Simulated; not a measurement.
# Eu2Si4Al4, r2SCAN +U: a self-consistent calculation at fixed positions

Program: an electronic-structure code (development build), plane waves with its own PAW datasets. The cell is strained, with displaced atoms. It was generated, and needn't be a real material.

## Input

Lengths are in Å, energies in eV and positions fractional. Keys for the starting density, mixing and convergence are left out.

```yaml
crystal:
  lattice:
    - [6.094164, 3.586845, -0.079936]
    - [-2.058621, 3.634014, -0.046966]
    - [-0.028621, -0.11068, 7.163636]
  atoms:
    - { symbol: Eu, position: [0.997025, 0.024659, 0.992486], spin: 7.0 }
    - { symbol: Eu, position: [0.508386, 0.523248, 0.969965], spin: -7.0 }
    - { symbol: Si, position: [0.170421, 0.487205, 0.272011] }
    - { symbol: Si, position: [0.64228, 0.011272, 0.246757] }
    - { symbol: Si, position: [0.335155, 0.97221, 0.746161] }
    - { symbol: Si, position: [0.835784, 0.51931, 0.734227] }
    - { symbol: Al, position: [0.170593, 0.518895, 0.632728] }
    - { symbol: Al, position: [0.655226, 0.041493, 0.642997] }
    - { symbol: Al, position: [0.320924, 0.9855, 0.364454] }
    - { symbol: Al, position: [0.850767, 0.47966, 0.387523] }
kpoints:
  mp_grid: { grid: [3, 4, 3], shift: [0.5, 0.0, 0.5] }
magnetization:
  spin_polarized: true
scf:
  occupations: { method: cold, width: 0.1478 }
hamiltonian:
  pseudopotentials: { kind: paw }
  xc: r2scan
  hubbard:
    projectors: all-electron-ortho-atomic
    sites: [{ species: Eu, l: f, u: 4.02, j: 0.98 }]
basis:
  ecutwfc: 500
```

## Result

- Free energy: -22280.6918 eV per cell, -2228.0692 eV per atom (its zero depends on the PAW datasets)
- Energy extrapolated to zero smearing: -22280.6945 eV per cell
- Valence electrons: 62
- k-points at the start of the run: 19
- Spin: collinear
- Total spin moment of the cell: about -0.1 μB

Electrons near each atom are the smooth valence density's integral over a sphere (radii in Å: Eu 1.40, Si 1.40, Al 1.40). The spheres may overlap, only waves up to 11 Å⁻¹ are summed, and the values aren't ionic charges. The spin moments are the program's own, from other spheres that don't overlap.

| Atom | Electrons | Spin moment, μB |
|---|---|---|
| Eu 1 | 14.90 | 1.01 |
| Eu 2 | 14.96 | -1.03 |
| Si 3 | 3.57 | 0.00 |
| Si 4 | 3.33 | -0.02 |
| Si 5 | 3.59 | 0.00 |
| Si 6 | 3.58 | 0.00 |
| Al 7 | 2.20 | 0.00 |
| Al 8 | 2.13 | 0.00 |
| Al 9 | 2.20 | 0.00 |
| Al 10 | 2.08 | 0.00 |

Long-wave Fourier components of the smooth valence density, as its integral over the cell times exp(-iG·r), in electrons:

| h k l | d, Å | Re | Im |
|---|---|---|---|
| 0 0 1 | 7.161 | 23.0 | 3.80 |
| 1 0 0 | 7.069 | -0.31 | 0.42 |
| 1 0 -1 | 5.088 | 0.30 | 3.00 |
| 1 0 1 | 4.976 | -0.92 | -0.49 |
| 0 1 0 | 4.175 | -0.11 | 0.00 |
| 0 1 -1 | 3.643 | 1.74 | 1.63 |
| 1 1 0 | 3.621 | 17.1 | -3.89 |
| 0 0 2 | 3.580 | 14.5 | 5.26 |
| 0 1 1 | 3.572 | -0.15 | -1.67 |
| 1 -1 0 | 3.570 | 16.2 | 2.83 |
| 2 0 0 | 3.534 | 17.7 | -0.87 |
| 1 1 -1 | 3.272 | 18.0 | -6.11 |
| 1 0 -2 | 3.223 | 0.67 | 3.54 |
| 1 -1 1 | 3.205 | 24.3 | 5.10 |

This state isn't known to be the ground state.
